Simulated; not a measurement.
# Ag2InLa, HSE06: a self-consistent calculation at fixed positions

Program: an electronic-structure code (development build), plane waves with its own PAW datasets. The cell is strained, with displaced atoms. It was generated, and needn't be a real material.

## Input

Lengths are in Å, energies in eV and positions fractional. Keys for the starting density, mixing and convergence are left out.

```yaml
crystal:
  lattice:
    - [-0.000946, 3.441068, 3.440392]
    - [3.446117, -0.020618, 3.460063]
    - [3.444205, 3.458827, -0.018705]
  atoms:
    - { symbol: Ag, position: [0.263644, 0.25706, 0.249473] }
    - { symbol: Ag, position: [0.750027, 0.744555, 0.764021] }
    - { symbol: In, position: [0.002072, 0.982138, 0.011882] }
    - { symbol: La, position: [0.510954, 0.49184, 0.495434] }
kpoints:
  mp_grid: { grid: [3, 3, 3], shift: [0, 0, 0] }
magnetization:
  spin_polarized: false
scf:
  occupations: { method: fermi_dirac }
hamiltonian:
  pseudopotentials: { kind: paw }
  xc: hse06
basis:
  ecutwfc: 420
```

## Result

The hybrid ran on the mesh above. Its free energy and density were then corrected to a 5×5×5 mesh, by adding the change that a PBE run showed between the two meshes.

- Free energy: -27045.1113 eV per cell, -6761.2778 eV per atom (its zero depends on the PAW datasets)
- Valence electrons: 62
- k-points at the start of the run: 14
- Spin: not polarised

Electrons near each atom are the smooth valence density's integral over a sphere (radii in Å: Ag 1.40, In 1.40, La 1.40). The spheres may overlap, only waves up to 11 Å⁻¹ are summed, and the values aren't ionic charges.

| Atom | Electrons |
|---|---|
| Ag 1 | 18.25 |
| Ag 2 | 18.24 |
| In 3 | 11.56 |
| La 4 | 8.32 |

Long-wave Fourier components of the smooth valence density, as the integral over the cell of the density times exp(-iG·r), in electrons:

| h k l | d, Å | Re | Im |
|---|---|---|---|
| 0 1 0 | 4.006 | 2.18 | 0.75 |
| 0 0 1 | 4.003 | 4.76 | -0.93 |
| 1 0 0 | 3.976 | 2.16 | 0.34 |
| 1 1 1 | 3.974 | 4.50 | 0.06 |
| 1 0 1 | 3.460 | -14.3 | 1.43 |
| 1 1 0 | 3.459 | -14.2 | 2.08 |
| 0 1 1 | 3.446 | -14.3 | 2.03 |
| 0 1 -1 | 2.460 | 29.9 | 2.00 |
| 1 -1 0 | 2.442 | 29.7 | -1.87 |
| 1 2 1 | 2.442 | 29.6 | -1.03 |
| 1 0 -1 | 2.441 | 29.7 | 0.12 |
| 1 1 2 | 2.441 | 29.6 | -3.02 |
| 2 1 1 | 2.433 | 29.4 | -2.87 |
| 1 -1 1 | 2.092 | 4.02 | -0.91 |

This state isn't known to be the ground state.
